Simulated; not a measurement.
# Nd2Cl2O4H4, a composed functional: a self-consistent calculation at fixed positions

Program: an electronic-structure code (development build), plane waves with its own PAW datasets. The cell is a slab in vacuum. It was generated, and needn't be a real material.

## Input

Lengths are in Å, energies in eV and positions fractional. Keys for the starting density, mixing and convergence are left out.

```yaml
crystal:
  lattice:
    - [6.179066, 0.0, 0.0]
    - [-0.056616, 3.911949, 0.0]
    - [0.0, 0.0, 16.589637]
  atoms:
    - { symbol: Nd, position: [0.049509, 0.318333, 0.200328] }
    - { symbol: Nd, position: [0.575617, 0.786414, 0.085989] }
    - { symbol: Cl, position: [0.848533, 0.902765, 0.310873] }
    - { symbol: Cl, position: [0.306081, 0.376302, 0.360806] }
    - { symbol: O, position: [0.973147, 0.784204, 0.115438] }
    - { symbol: O, position: [0.692137, 0.310594, 0.174622] }
    - { symbol: H, position: [0.013194, 0.788421, 0.063045] }
    - { symbol: H, position: [0.596944, 0.338796, 0.227026] }
    - { symbol: O, position: [0.313367, 0.798854, 0.210257] }
    - { symbol: O, position: [0.331718, 0.269773, 0.075894] }
    - { symbol: H, position: [0.382804, 0.8577, 0.255424] }
    - { symbol: H, position: [0.234182, 0.26453, 0.030838] }
kpoints:
  mp_grid: { grid: [3, 5, 1], shift: [0.0, 0.0, 0.0] }
magnetization:
  spin_polarized: false
scf:
  occupations: { method: fermi_dirac }
  lower_state_search: "off"
hamiltonian:
  pseudopotentials: { kind: paw }
  xc: { exchange: rpbe, correlation: lyp }
basis:
  ecutwfc: 420
```

## Result

- Free energy: -19188.5025 eV per cell, -1599.0419 eV per atom (its zero depends on the PAW datasets)
- Energy extrapolated to zero smearing: -19187.9786 eV per cell
- Valence electrons: 70
- k-points at the start of the run: 8
- Spin: not polarised

Electrons near each atom are the smooth valence density's integral over a sphere (radii in Å: Nd 1.40, Cl 1.28, O 0.95, H 0.66). The spheres may overlap, only waves up to 11 Å⁻¹ are summed, and the values aren't ionic charges.

| Atom | Electrons |
|---|---|
| Nd 1 | 11.44 |
| Nd 2 | 11.46 |
| Cl 3 | 6.17 |
| Cl 4 | 6.06 |
| O 5 | 5.94 |
| O 6 | 5.82 |
| H 7 | 1.25 |
| H 8 | 0.83 |
| O 9 | 5.91 |
| O 10 | 5.85 |
| H 11 | 1.27 |
| H 12 | 1.09 |

Long-wave Fourier components of the smooth valence density, as the integral over the cell of the density times exp(-iG·r), in electrons:

| h k l | d, Å | Re | Im |
|---|---|---|---|
| 0 0 1 | 16.590 | 24.3 | -51.8 |
| 0 0 2 | 8.295 | -14.8 | -26.4 |
| 1 0 0 | 6.178 | 0.30 | -4.03 |
| 1 0 1 | 5.790 | -6.82 | -2.38 |
| 1 0 -1 | 5.790 | -1.45 | 5.77 |
| 0 0 3 | 5.530 | -10.1 | -9.96 |
| 1 0 2 | 4.955 | -7.37 | 2.18 |
| 1 0 -2 | 4.955 | -13.0 | -1.21 |
| 0 0 4 | 4.147 | -10.8 | -3.41 |
| 1 0 3 | 4.120 | -4.48 | 8.07 |
| 1 0 -3 | 4.120 | -5.40 | -11.8 |
| 0 1 0 | 3.912 | -0.79 | 0.02 |
| 0 1 1 | 3.808 | -0.35 | 4.80 |
| 0 1 -1 | 3.808 | 2.45 | 2.95 |

This state isn't known to be the ground state. Spin polarisation was switched off, and a magnetic state may lie much lower.
